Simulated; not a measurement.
# Fe2O6La2, PBE: a self-consistent calculation at fixed positions

Program: an electronic-structure code (development build), plane waves with its own PAW datasets. The cell is a known structure type with other elements put in, at an estimated volume. It was generated, and needn't be a real material.

## Input

Lengths are in Å, energies in eV and positions fractional. Keys for the starting density, mixing and convergence are left out.

```yaml
crystal:
  lattice:
    - [0.0, 4.12752316, 4.12752316]
    - [4.12752316, 0.0, 4.12752316]
    - [4.12752316, 4.12752316, 0.0]
  atoms:
    - { symbol: Fe, position: [0.0, 0.0, 0.0], spin: 4.0 }
    - { symbol: Fe, position: [0.5, 0.5, 0.5], spin: -4.0 }
    - { symbol: O, position: [0.75, 0.25, 0.25] }
    - { symbol: O, position: [0.25, 0.75, 0.75] }
    - { symbol: O, position: [0.25, 0.75, 0.25] }
    - { symbol: O, position: [0.75, 0.25, 0.75] }
    - { symbol: O, position: [0.25, 0.25, 0.75] }
    - { symbol: O, position: [0.75, 0.75, 0.25] }
    - { symbol: La, position: [0.25, 0.25, 0.25] }
    - { symbol: La, position: [0.75, 0.75, 0.75] }
kpoints:
  mp_grid: { grid: [4, 4, 4], shift: [0.0, 0.0, 0.0] }
magnetization:
  spin_polarized: true
scf:
  occupations: { method: gaussian, width: 0.0445 }
hamiltonian:
  pseudopotentials: { kind: paw }
  xc: pbe
basis:
  ecutwfc: 420
```

## Result

- Free energy: -24872.8914 eV per cell, -2487.2891 eV per atom (its zero depends on the PAW datasets)
- Energy extrapolated to zero smearing: -24872.8914 eV per cell
- Valence electrons: 90
- k-points at the start of the run: 8
- Spin: collinear
- Total spin moment of the cell: about 0.0 μB

Electrons near each atom are the smooth valence density's integral over a sphere (radii in Å: Fe 1.40, O 0.95, La 1.40). The spheres may overlap, only waves up to 11 Å⁻¹ are summed, and the values aren't ionic charges. The spin moments are the program's own, from other spheres that don't overlap.

| Atom | Electrons | Spin moment, μB |
|---|---|---|
| Fe 1 | 15.63 | 3.65 |
| Fe 2 | 15.63 | -3.65 |
| O 3 | 5.60 | 0.00 |
| O 4 | 5.60 | 0.00 |
| O 5 | 5.60 | 0.00 |
| O 6 | 5.60 | 0.00 |
| O 7 | 5.60 | 0.00 |
| O 8 | 5.60 | 0.00 |
| La 9 | 7.95 | 0.00 |
| La 10 | 7.95 | 0.00 |

Long-wave Fourier components of the smooth valence density, as the integral over the cell of the density times exp(-iG·r), in electrons:

| h k l | d, Å | Re | Im |
|---|---|---|---|
| 0 1 1 | 4.128 | 24.3 | 0.00 |
| 1 0 1 | 4.128 | 24.3 | 0.00 |
| 1 1 0 | 4.128 | 24.3 | 0.00 |
| 0 1 -1 | 2.919 | 20.8 | 0.00 |
| 1 0 -1 | 2.919 | 20.8 | 0.00 |
| 1 1 2 | 2.919 | 20.8 | 0.00 |
| 1 -1 0 | 2.919 | 20.8 | 0.00 |
| 1 2 1 | 2.919 | 20.8 | 0.00 |
| 2 1 1 | 2.919 | 20.8 | 0.00 |
| 0 0 2 | 2.383 | -7.97 | 0.00 |
| 0 2 0 | 2.383 | -7.97 | 0.00 |
| 2 0 0 | 2.383 | -7.97 | 0.00 |
| 2 2 2 | 2.383 | -7.97 | 0.00 |
| 0 2 2 | 2.064 | 39.1 | 0.00 |

This state isn't known to be the ground state.
